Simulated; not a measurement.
# Nb3CsO10Sr2, a composed functional +U: a self-consistent calculation at fixed positions

Program: an electronic-structure code (development build), plane waves with its own PAW datasets. The cell is strained, with displaced atoms. It was generated, and needn't be a real material.

## Input

Lengths are in Å, energies in eV and positions fractional. Keys for the starting density, mixing and convergence are left out.

```yaml
crystal:
  lattice:
    - [3.86479441, 0.00606713, 0.01624263]
    - [0.00606713, 3.84621535, 0.00666522]
    - [0.06406937, 0.02629109, 14.92282149]
  atoms:
    - { symbol: Nb, position: [0.99008583, 0.99016807, 0.28062522], spin: 1.0 }
    - { symbol: Nb, position: [0.01946616, 0.9550951, 0.71243809], spin: 1.0 }
    - { symbol: Cs, position: [0.52318961, 0.50396087, 0.50429798] }
    - { symbol: Nb, position: [0.00924555, 0.00601771, 0.00281097], spin: 1.0 }
    - { symbol: O, position: [0.00864318, 0.97693732, 0.12687243] }
    - { symbol: O, position: [0.97423902, 0.02918056, 0.86794276] }
    - { symbol: O, position: [0.01873035, 0.49622212, 0.99960035] }
    - { symbol: O, position: [0.50843805, 0.00048606, 0.00161134] }
    - { symbol: Sr, position: [0.50453521, 0.49555348, 0.1470525] }
    - { symbol: Sr, position: [0.51815125, 0.4984943, 0.86290648] }
    - { symbol: O, position: [0.97785782, 0.99165934, 0.38699332] }
    - { symbol: O, position: [0.00032951, 0.00436305, 0.61246541] }
    - { symbol: O, position: [0.99238103, 0.51372632, 0.25719661] }
    - { symbol: O, position: [0.47142014, 0.02000359, 0.25566454] }
    - { symbol: O, position: [0.99934836, 0.4980545, 0.73512074] }
    - { symbol: O, position: [0.49635239, 0.01399783, 0.74314212] }
kpoints:
  mp_grid: { grid: [5, 5, 2], shift: [0.0, 0.0, 0.5] }
magnetization:
  spin_polarized: true
scf:
  occupations: { method: fermi_dirac, width: 0.0294 }
hamiltonian:
  pseudopotentials: { kind: paw }
  xc: { exchange: { b88: 0.76, rpw86: 0.24 }, correlation: pbe }
  hubbard:
    projectors: all-electron-ortho-atomic
    sites: [{ species: Nb, l: d, u_eff: 3.37 }]
basis:
  ecutwfc: 420
```

## Result

- Free energy: -32249.0054 eV per cell, -2015.5628 eV per atom (its zero depends on the PAW datasets)
- Energy extrapolated to zero smearing: -32249.0054 eV per cell
- Valence electrons: 128
- k-points at the start of the run: 25
- Spin: collinear, with every site's spin moment under 0.01 μB

Electrons near each atom are the smooth valence density's integral over a sphere (radii in Å: Nb 1.40, Cs 1.40, O 0.95, Sr 1.40). The spheres may overlap, only waves up to 11 Å⁻¹ are summed, and the values aren't ionic charges.

| Atom | Electrons |
|---|---|
| Nb 1 | 13.24 |
| Nb 2 | 13.74 |
| Cs 3 | 6.70 |
| Nb 4 | 12.60 |
| O 5 | 5.84 |
| O 6 | 5.73 |
| O 7 | 5.89 |
| O 8 | 5.88 |
| Sr 9 | 8.15 |
| Sr 10 | 8.10 |
| O 11 | 6.01 |
| O 12 | 6.21 |
| O 13 | 5.88 |
| O 14 | 5.87 |
| O 15 | 5.89 |
| O 16 | 5.82 |

Long-wave Fourier components of the smooth valence density, as its integral over the cell times exp(-iG·r), in electrons:

| h k l | d, Å | Re | Im |
|---|---|---|---|
| 0 0 1 | 14.922 | 20.5 | -0.36 |
| 0 0 2 | 7.461 | -16.1 | -2.18 |
| 0 0 3 | 4.974 | 14.7 | 1.52 |
| 1 0 0 | 3.865 | 29.0 | 0.67 |
| 0 1 0 | 3.846 | 28.5 | 1.48 |
| 1 0 1 | 3.749 | 0.66 | -0.94 |
| 1 0 -1 | 3.734 | 0.35 | -0.86 |
| 0 0 4 | 3.731 | 22.5 | 1.49 |
| 0 1 1 | 3.728 | 1.17 | -1.82 |
| 0 1 -1 | 3.721 | 1.18 | -1.15 |
| 1 0 2 | 3.444 | -9.43 | -0.30 |
| 0 1 2 | 3.424 | -4.59 | -2.32 |
| 1 0 -2 | 3.420 | -3.87 | 1.99 |
| 0 1 -2 | 3.414 | -8.28 | -1.42 |

This state isn't known to be the ground state.
